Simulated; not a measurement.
# Pt4Si4Gd2, a composed functional: a self-consistent calculation at fixed positions

Program: an electronic-structure code (development build), plane waves with its own PAW datasets. The cell is a slab in vacuum. It was generated, and needn't be a real material.

## Input

Lengths are in Å, energies in eV and positions fractional. Keys for the starting density, mixing and convergence are left out.

```yaml
crystal:
  lattice:
    - [10.222371, 0.0, 0.0]
    - [-0.077556, 4.23198, 0.0]
    - [0.0, 0.0, 20.33319005]
  atoms:
    - { symbol: Pt, position: [0.958034, 0.996822, 0.46021027] }
    - { symbol: Pt, position: [0.84951, 0.480494, 0.56369309] }
    - { symbol: Si, position: [0.38205, 0.047661, 0.54773752] }
    - { symbol: Si, position: [0.482245, 0.529148, 0.45731369] }
    - { symbol: Pt, position: [0.372887, 0.985825, 0.41803573] }
    - { symbol: Pt, position: [0.489805, 0.444572, 0.57763008] }
    - { symbol: Si, position: [0.987628, 0.978494, 0.58196427] }
    - { symbol: Si, position: [0.836391, 0.512591, 0.43582217] }
    - { symbol: Gd, position: [0.665896, 0.9879, 0.50046366] }
    - { symbol: Gd, position: [0.157564, 0.496497, 0.51107873] }
kpoints:
  mp_grid: { grid: [2, 4, 1], shift: [0.5, 0.5, 0.0] }
magnetization:
  spin_polarized: false
scf:
  occupations: { method: fermi_dirac }
hamiltonian:
  pseudopotentials: { kind: paw }
  xc: { exchange: r2scan, correlation: pbesol }
efield:
  axis: 3
  dipole_correction: true
basis:
  ecutwfc: 500
```

## Result

- Free energy: -71464.7005 eV per cell, -7146.4700 eV per atom (its zero depends on the PAW datasets)
- Energy extrapolated to zero smearing: -71464.4891 eV per cell
- Valence electrons: 124
- k-points at the start of the run: 4
- Spin: not polarised

Electrons near each atom are the smooth valence density's integral over a sphere (radii in Å: Pt 1.40, Si 1.40, Gd 1.40). The spheres may overlap, only waves up to 11 Å⁻¹ are summed, and the values aren't ionic charges.

| Atom | Electrons |
|---|---|
| Pt 1 | 17.05 |
| Pt 2 | 16.94 |
| Si 3 | 3.75 |
| Si 4 | 3.39 |
| Pt 5 | 16.89 |
| Pt 6 | 17.16 |
| Si 7 | 3.18 |
| Si 8 | 3.21 |
| Gd 9 | 15.85 |
| Gd 10 | 15.75 |

Long-wave Fourier components of the smooth valence density, as its integral over the cell times exp(-iG·r), in electrons:

| h k l | d, Å | Re | Im |
|---|---|---|---|
| 0 0 1 | 20.333 | -115 | 3.90 |
| 1 0 0 | 10.221 | -2.45 | 6.09 |
| 0 0 2 | 10.167 | 89.5 | -6.69 |
| 1 0 1 | 9.132 | -6.57 | -6.82 |
| 1 0 -1 | 9.132 | 7.80 | -5.84 |
| 1 0 2 | 7.208 | 16.3 | 8.27 |
| 1 0 -2 | 7.208 | -7.90 | 5.47 |
| 0 0 3 | 6.778 | -56.4 | 7.73 |
| 1 0 3 | 5.649 | -23.3 | -10.0 |
| 1 0 -3 | 5.649 | 3.24 | -4.38 |
| 2 0 0 | 5.110 | 14.0 | 18.7 |
| 0 0 4 | 5.083 | 24.3 | -6.99 |
| 2 0 1 | 4.956 | -8.02 | -11.9 |
| 2 0 -1 | 4.956 | -15.5 | -17.3 |

This state isn't known to be the ground state.
